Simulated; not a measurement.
# Br4Pd4Se4Hg4, a composed functional: a self-consistent calculation at fixed positions

Program: an electronic-structure code (development build), plane waves with its own PAW datasets. The cell is a known structure type with other elements put in, then strained and with its atoms displaced. It was generated, and needn't be a real material.

## Input

Lengths are in Å, energies in eV and positions fractional. Keys for the starting density, mixing and convergence are left out.

```yaml
crystal:
  lattice:
    - [10.505658, 0.084369, -0.304587]
    - [0.035663, 4.376431, -0.025295]
    - [-0.276371, -0.054297, 9.030602]
  atoms:
    - { symbol: Br, position: [0.255454, 0.012216, 0.459198] }
    - { symbol: Br, position: [0.747721, 0.00338, 0.535124] }
    - { symbol: Pd, position: [0.083136, 0.993953, 0.211461] }
    - { symbol: Pd, position: [0.415467, 0.045017, 0.21233] }
    - { symbol: Pd, position: [0.597603, 0.995098, 0.789448] }
    - { symbol: Pd, position: [0.901288, 0.00989, 0.778046] }
    - { symbol: Br, position: [0.254592, 0.000424, 0.017761] }
    - { symbol: Br, position: [0.741593, 0.977054, 0.959925] }
    - { symbol: Se, position: [0.012702, 0.506141, 0.774366] }
    - { symbol: Se, position: [0.488655, 0.489457, 0.76261] }
    - { symbol: Se, position: [0.509545, 0.481532, 0.22632] }
    - { symbol: Se, position: [0.994148, 0.481574, 0.25106] }
    - { symbol: Hg, position: [0.260854, 0.517176, 0.779661] }
    - { symbol: Hg, position: [0.751345, 0.51071, 0.221642] }
    - { symbol: Hg, position: [0.993867, 0.501304, 0.491262] }
    - { symbol: Hg, position: [0.48829, 0.465906, 0.505941] }
kpoints:
  mp_grid: { grid: [2, 4, 2], shift: [0.5, 0.0, 0.0] }
magnetization:
  spin_polarized: false
scf:
  occupations: { method: fermi_dirac }
  lower_state_search: "off"
hamiltonian:
  pseudopotentials: { kind: paw }
  xc: { exchange: r2scan, correlation: pbe }
basis:
  ecutwfc: 500
```

## Result

- Free energy: -116325.1502 eV per cell, -7270.3219 eV per atom (its zero depends on the PAW datasets)
- Energy extrapolated to zero smearing: -116324.9679 eV per cell
- Valence electrons: 244
- k-points at the start of the run: 8
- Spin: not polarised

Electrons near each atom are the smooth valence density's integral over a sphere (radii in Å: Br 1.40, Pd 1.40, Se 1.40, Hg 1.40). The spheres may overlap, only waves up to 11 Å⁻¹ are summed, and the values aren't ionic charges.

| Atom | Electrons |
|---|---|
| Br 1 | 6.09 |
| Br 2 | 6.11 |
| Pd 3 | 17.28 |
| Pd 4 | 17.50 |
| Pd 5 | 17.62 |
| Pd 6 | 17.31 |
| Br 7 | 6.22 |
| Br 8 | 6.58 |
| Se 9 | 15.15 |
| Se 10 | 15.42 |
| Se 11 | 15.39 |
| Se 12 | 15.60 |
| Hg 13 | 18.58 |
| Hg 14 | 18.55 |
| Hg 15 | 18.81 |
| Hg 16 | 18.66 |

Long-wave Fourier components of the smooth valence density, as its integral over the cell times exp(-iG·r), in electrons:

| h k l | d, Å | Re | Im |
|---|---|---|---|
| 1 0 0 | 10.490 | -1.92 | 1.13 |
| 0 0 1 | 9.018 | -9.72 | 0.42 |
| 1 0 -1 | 7.049 | -2.03 | 3.47 |
| 1 0 1 | 6.646 | -2.87 | -3.00 |
| 2 0 0 | 5.245 | 59.3 | 5.59 |
| 2 0 -1 | 4.656 | -24.9 | 0.55 |
| 0 0 2 | 4.509 | -84.9 | 3.27 |
| 2 0 1 | 4.421 | -28.6 | -10.2 |
| 0 1 0 | 4.376 | -38.5 | -7.64 |
| 1 0 -2 | 4.235 | 0.32 | -9.01 |
| 1 1 0 | 4.061 | -1.44 | 10.7 |
| 1 0 2 | 4.056 | -1.34 | 3.74 |
| 1 -1 0 | 4.016 | 2.29 | -3.90 |
| 0 1 -1 | 3.954 | 37.8 | 2.15 |

This state isn't known to be the ground state.
